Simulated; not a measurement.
# B10Lu5, r2SCAN: a self-consistent calculation at fixed positions

Program: an electronic-structure code (development build), plane waves with its own PAW datasets. The cell is a slab in vacuum. It was generated, and needn't be a real material.

## Input

Lengths are in Å, energies in eV and positions fractional. Keys for the starting density, mixing and convergence are left out.

```yaml
crystal:
  lattice:
    - [3.321907, 0.0, 0.0]
    - [-1.587452, 4.643042, 0.0]
    - [0.0, 0.0, 20.384945]
  atoms:
    - { symbol: B, position: [0.088014, 0.765924, 0.070627] }
    - { symbol: B, position: [0.75769, 0.157277, 0.175432] }
    - { symbol: B, position: [0.410976, 0.530481, 0.298545] }
    - { symbol: B, position: [0.100586, 0.923603, 0.402643] }
    - { symbol: B, position: [0.764561, 0.298441, 0.522798] }
    - { symbol: B, position: [0.527816, 0.603153, 0.036486] }
    - { symbol: B, position: [0.208293, 0.034518, 0.151101] }
    - { symbol: B, position: [0.8476, 0.388663, 0.265417] }
    - { symbol: B, position: [0.584748, 0.791256, 0.373155] }
    - { symbol: B, position: [0.256547, 0.200811, 0.480348] }
    - { symbol: Lu, position: [0.825765, 0.213672, 0.0545] }
    - { symbol: Lu, position: [0.530403, 0.599679, 0.169536] }
    - { symbol: Lu, position: [0.189002, 0.98562, 0.280572] }
    - { symbol: Lu, position: [0.837372, 0.351872, 0.384891] }
    - { symbol: Lu, position: [0.478953, 0.744092, 0.500265] }
kpoints:
  mp_grid: { grid: [6, 4, 1], shift: [0.5, 0.0, 0.0] }
magnetization:
  spin_polarized: false
scf:
  occupations: { method: methfessel_paxton, width: 0.0222 }
  lower_state_search: "off"
hamiltonian:
  pseudopotentials: { kind: paw }
  xc: r2scan
basis:
  ecutwfc: 500
```

## Result

- Free energy: -75288.6887 eV per cell, -5019.2459 eV per atom (its zero depends on the PAW datasets)
- Energy extrapolated to zero smearing: -75288.6888 eV per cell
- Valence electrons: 155
- k-points at the start of the run: 12
- Spin: not polarised

Electrons near each atom are the smooth valence density's integral over a sphere (radii in Å: B 1.15, Lu 1.40). The spheres may overlap, only waves up to 11 Å⁻¹ are summed, and the values aren't ionic charges.

| Atom | Electrons |
|---|---|
| B 1 | 2.79 |
| B 2 | 3.00 |
| B 3 | 2.99 |
| B 4 | 3.01 |
| B 5 | 2.63 |
| B 6 | 2.68 |
| B 7 | 2.99 |
| B 8 | 2.96 |
| B 9 | 3.03 |
| B 10 | 2.85 |
| Lu 11 | 23.04 |
| Lu 12 | 23.10 |
| Lu 13 | 23.18 |
| Lu 14 | 23.21 |
| Lu 15 | 22.96 |

Long-wave Fourier components of the smooth valence density, as the integral over the cell of the density times exp(-iG·r), in electrons:

| h k l | d, Å | Re | Im |
|---|---|---|---|
| 0 0 1 | 20.385 | -15.6 | -87.1 |
| 0 0 2 | 10.193 | 13.5 | -3.61 |
| 0 0 3 | 6.795 | -10.3 | -22.6 |
| 0 0 4 | 5.096 | 12.1 | -13.8 |
| 0 1 0 | 4.643 | -4.37 | -3.07 |
| 0 1 1 | 4.527 | -3.55 | -17.0 |
| 0 1 -1 | 4.527 | 6.47 | -18.0 |
| 0 1 2 | 4.225 | 2.61 | 1.51 |
| 0 1 -2 | 4.225 | -18.1 | -9.49 |
| 0 0 5 | 4.077 | -11.7 | -6.11 |
| 0 1 3 | 3.834 | -7.74 | -23.7 |
| 0 1 -3 | 3.834 | 43.1 | -57.1 |
| 0 1 4 | 3.432 | 5.45 | -5.80 |
| 0 1 -4 | 3.432 | 44.3 | 47.8 |

This state isn't known to be the ground state.
